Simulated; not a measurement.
# Tm4Ca2S10, a composed functional +U: a self-consistent calculation at fixed positions

Program: an electronic-structure code (development build), plane waves with its own PAW datasets. The cell is a known structure type with other elements put in, then strained and with its atoms displaced. It was generated, and needn't be a real material.

## Input

Lengths are in Å, energies in eV and positions fractional. Keys for the starting density, mixing and convergence are left out.

```yaml
crystal:
  lattice:
    - [7.537921, -0.045262, 0.042413]
    - [-0.066082, 10.803176, -0.46853]
    - [0.020961, -0.158599, 3.705521]
  atoms:
    - { symbol: Tm, position: [0.4449, 0.168408, 0.529758] }
    - { symbol: Tm, position: [0.526909, 0.828445, 0.45951] }
    - { symbol: Tm, position: [0.963686, 0.349482, 0.526776] }
    - { symbol: Tm, position: [0.027338, 0.665155, 0.519128] }
    - { symbol: Ca, position: [0.993854, 0.988932, 0.97866] }
    - { symbol: Ca, position: [0.493541, 0.502832, 0.929875] }
    - { symbol: S, position: [0.833142, 0.090251, 0.458911] }
    - { symbol: S, position: [0.192455, 0.910049, 0.510875] }
    - { symbol: S, position: [0.323376, 0.409344, 0.540248] }
    - { symbol: S, position: [0.688281, 0.59929, 0.486026] }
    - { symbol: S, position: [0.158879, 0.192592, 0.949581] }
    - { symbol: S, position: [0.827417, 0.80803, 0.043478] }
    - { symbol: S, position: [0.672389, 0.298301, 0.017278] }
    - { symbol: S, position: [0.343351, 0.705468, 0.984287] }
    - { symbol: S, position: [0.512864, 0.996238, 0.985614] }
    - { symbol: S, position: [0.976286, 0.495824, 0.002174] }
kpoints:
  mp_grid: { grid: [3, 2, 5], shift: [0.5, 0.0, 0.5] }
magnetization:
  spin_polarized: false
scf:
  occupations: { method: fermi_dirac, width: 0.0424 }
hamiltonian:
  pseudopotentials: { kind: paw }
  xc: { exchange: slater, correlation: pbe }
  hubbard:
    projectors: all-electron-ortho-atomic
    sites: [{ species: Tm, l: f, u_eff: 4.18 }]
basis:
  ecutwfc: 420
```

## Result

- Free energy: -62450.9090 eV per cell, -3903.1818 eV per atom (its zero depends on the PAW datasets)
- Energy extrapolated to zero smearing: -62450.8496 eV per cell
- Valence electrons: 172
- k-points at the start of the run: 16
- Spin: not polarised

Electrons near each atom are the smooth valence density's integral over a sphere (radii in Å: Tm 1.40, Ca 1.40, S 1.32). The spheres may overlap, only waves up to 11 Å⁻¹ are summed, and the values aren't ionic charges.

| Atom | Electrons |
|---|---|
| Tm 1 | 20.92 |
| Tm 2 | 21.09 |
| Tm 3 | 21.12 |
| Tm 4 | 20.95 |
| Ca 5 | 9.22 |
| Ca 6 | 9.21 |
| S 7 | 5.19 |
| S 8 | 5.23 |
| S 9 | 5.40 |
| S 10 | 5.25 |
| S 11 | 5.21 |
| S 12 | 5.28 |
| S 13 | 5.17 |
| S 14 | 5.31 |
| S 15 | 5.30 |
| S 16 | 5.52 |

Eigenvalues of the Hubbard occupation matrices (for one spin):

- Tm 1 4f: 0.28 0.99 0.99 1.00 1.00 1.00 1.00
- Tm 2 4f: 0.27 0.99 0.99 0.99 1.00 1.00 1.00
- Tm 3 4f: 0.29 0.99 0.99 0.99 1.00 1.00 1.00
- Tm 4 4f: 0.30 0.99 0.99 1.00 1.00 1.00 1.00

Long-wave Fourier components of the smooth valence density, as its integral over the cell times exp(-iG·r), in electrons:

| h k l | d, Å | Re | Im |
|---|---|---|---|
| 0 1 0 | 10.773 | -1.95 | 2.40 |
| 1 0 0 | 7.537 | 0.74 | -0.99 |
| 1 -1 0 | 6.209 | -21.3 | -2.03 |
| 1 1 0 | 6.143 | -26.2 | -3.43 |
| 0 2 0 | 5.386 | -19.2 | 2.43 |
| 1 -2 0 | 4.406 | 15.1 | 0.67 |
| 1 2 0 | 4.359 | -4.61 | 3.31 |
| 2 0 0 | 3.769 | 67.1 | 9.97 |
| 0 0 1 | 3.695 | -49.1 | 7.96 |
| 0 1 -1 | 3.591 | -5.08 | 5.23 |
| 0 3 0 | 3.591 | -1.03 | -4.36 |
| 2 -1 0 | 3.570 | -23.3 | -4.38 |
| 2 1 0 | 3.545 | 16.9 | 3.87 |
| 0 1 1 | 3.406 | 11.2 | -6.11 |

This state isn't known to be the ground state.
